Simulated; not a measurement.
# Zn12F23, PBE: a self-consistent calculation at fixed positions

Program: an electronic-structure code (development build), plane waves with its own PAW datasets. The cell is a crystal's, with a point defect. It was generated, and needn't be a real material.

## Input

Lengths are in Å, energies in eV and positions fractional. Keys for the starting density, mixing and convergence are left out.

```yaml
crystal:
  lattice:
    - [4.76281236, 4.76281236, 0.0]
    - [-4.76281236, 4.76281236, 0.0]
    - [0.0, 0.0, 9.43036848]
  atoms:
    - { symbol: Zn, position: [0.0, 0.0, 0.0] }
    - { symbol: Zn, position: [0.0, 0.0, 0.333333333] }
    - { symbol: Zn, position: [0.0, 0.0, 0.666666667] }
    - { symbol: Zn, position: [0.5, 0.5, 0.0] }
    - { symbol: Zn, position: [0.5, 0.5, 0.333333333] }
    - { symbol: Zn, position: [0.5, 0.5, 0.666666667] }
    - { symbol: Zn, position: [0.5, 0.0, 0.166666667] }
    - { symbol: Zn, position: [0.5, 0.0, 0.5] }
    - { symbol: Zn, position: [0.5, 0.0, 0.833333333] }
    - { symbol: Zn, position: [0.0, 0.5, 0.166666667] }
    - { symbol: Zn, position: [0.0, 0.5, 0.5] }
    - { symbol: Zn, position: [0.0, 0.5, 0.833333333] }
    - { symbol: F, position: [0.304, 0.0, 0.0] }
    - { symbol: F, position: [0.304, 0.0, 0.333333333] }
    - { symbol: F, position: [0.304, 0.0, 0.666666667] }
    - { symbol: F, position: [0.804, 0.5, 0.0] }
    - { symbol: F, position: [0.804, 0.5, 0.333333333] }
    - { symbol: F, position: [0.804, 0.5, 0.666666667] }
    - { symbol: F, position: [0.696, 0.0, 0.0] }
    - { symbol: F, position: [0.696, 0.0, 0.333333333] }
    - { symbol: F, position: [0.696, 0.0, 0.666666667] }
    - { symbol: F, position: [0.196, 0.5, 0.0] }
    - { symbol: F, position: [0.196, 0.5, 0.333333333] }
    - { symbol: F, position: [0.196, 0.5, 0.666666667] }
    - { symbol: F, position: [0.5, 0.696, 0.166666667] }
    - { symbol: F, position: [0.5, 0.696, 0.5] }
    - { symbol: F, position: [0.5, 0.696, 0.833333333] }
    - { symbol: F, position: [0.0, 0.196, 0.166666667] }
    - { symbol: F, position: [0.0, 0.196, 0.5] }
    - { symbol: F, position: [0.0, 0.196, 0.833333333] }
    - { symbol: F, position: [0.5, 0.304, 0.166666667] }
    - { symbol: F, position: [0.5, 0.304, 0.5] }
    - { symbol: F, position: [0.5, 0.304, 0.833333333] }
    - { symbol: F, position: [0.0, 0.804, 0.166666667] }
    - { symbol: F, position: [0.0, 0.804, 0.5] }
kpoints:
  mp_grid: { grid: [3, 3, 2], shift: [0.0, 0.0, 0.0] }
magnetization:
  spin_polarized: true
  initial_magnetization: 1.0
scf:
  occupations: { method: fermi_dirac, width: 0.0397 }
hamiltonian:
  pseudopotentials: { kind: paw }
  xc: pbe
basis:
  ecutwfc: 420
```

## Result

- Free energy: -58434.3740 eV per cell, -1669.5535 eV per atom (its zero depends on the PAW datasets)
- Energy extrapolated to zero smearing: -58434.3670 eV per cell
- Valence electrons: 305
- k-points at the start of the run: 8
- Spin: collinear

Electrons near each atom are the smooth valence density's integral over a sphere (radii in Å: Zn 1.40, F 0.96). The spheres may overlap, only waves up to 11 Å⁻¹ are summed, and the values aren't ionic charges. The spin moments are the program's own, from other spheres that don't overlap.

| Atom | Electrons | Spin moment, μB |
|---|---|---|
| Zn 1 | 11.36 | -0.01 |
| Zn 2 | 11.48 | 0.00 |
| Zn 3 | 11.36 | -0.01 |
| Zn 4 | 11.49 | 0.00 |
| Zn 5 | 11.48 | 0.00 |
| Zn 6 | 11.49 | 0.00 |
| Zn 7 | 11.48 | 0.00 |
| Zn 8 | 11.48 | 0.00 |
| Zn 9 | 11.49 | 0.00 |
| Zn 10 | 11.49 | 0.00 |
| Zn 11 | 11.49 | 0.00 |
| Zn 12 | 11.35 | -0.01 |
| F 13 | 6.73 | -0.01 |
| F 14 | 6.74 | 0.00 |
| F 15 | 6.73 | -0.01 |
| F 16 | 6.73 | -0.01 |
| F 17 | 6.74 | 0.00 |
| F 18 | 6.73 | -0.01 |
| F 19 | 6.73 | -0.01 |
| F 20 | 6.74 | 0.00 |
| F 21 | 6.73 | -0.01 |
| F 22 | 6.73 | -0.01 |
| F 23 | 6.74 | 0.00 |
| F 24 | 6.73 | -0.01 |
| F 25 | 6.74 | 0.00 |
| F 26 | 6.74 | 0.00 |
| F 27 | 6.74 | 0.00 |
| F 28 | 6.74 | 0.00 |
| F 29 | 6.74 | 0.00 |
| F 30 | 6.73 | -0.01 |
| F 31 | 6.74 | 0.00 |
| F 32 | 6.74 | 0.00 |
| F 33 | 6.74 | 0.00 |
| F 34 | 6.73 | -0.01 |
| F 35 | 6.73 | -0.01 |

Long-wave Fourier components of the smooth valence density, as its integral over the cell times exp(-iG·r), in electrons:

| h k l | d, Å | Re | Im |
|---|---|---|---|
| 0 0 1 | 9.430 | -3.44 | -5.96 |
| 0 1 0 | 6.736 | -2.23 | -6.32 |
| 1 0 0 | 6.736 | -6.73 | 0.00 |
| 0 1 1 | 5.481 | 4.26 | -4.96 |
| 0 1 -1 | 5.481 | -6.43 | -1.21 |
| 1 0 1 | 5.481 | -3.28 | -5.68 |
| 1 0 -1 | 5.481 | -3.28 | 5.68 |
| 1 1 0 | 4.763 | -2.11 | -6.02 |
| 1 -1 0 | 4.763 | -2.11 | 6.02 |
| 0 0 2 | 4.715 | 3.18 | -5.51 |
| 1 1 1 | 4.251 | 4.05 | -4.71 |
| 1 1 -1 | 4.251 | -6.10 | -1.15 |
| 1 -1 1 | 4.251 | -6.10 | 1.15 |
| 1 -1 -1 | 4.251 | 4.05 | 4.71 |

This state isn't known to be the ground state.
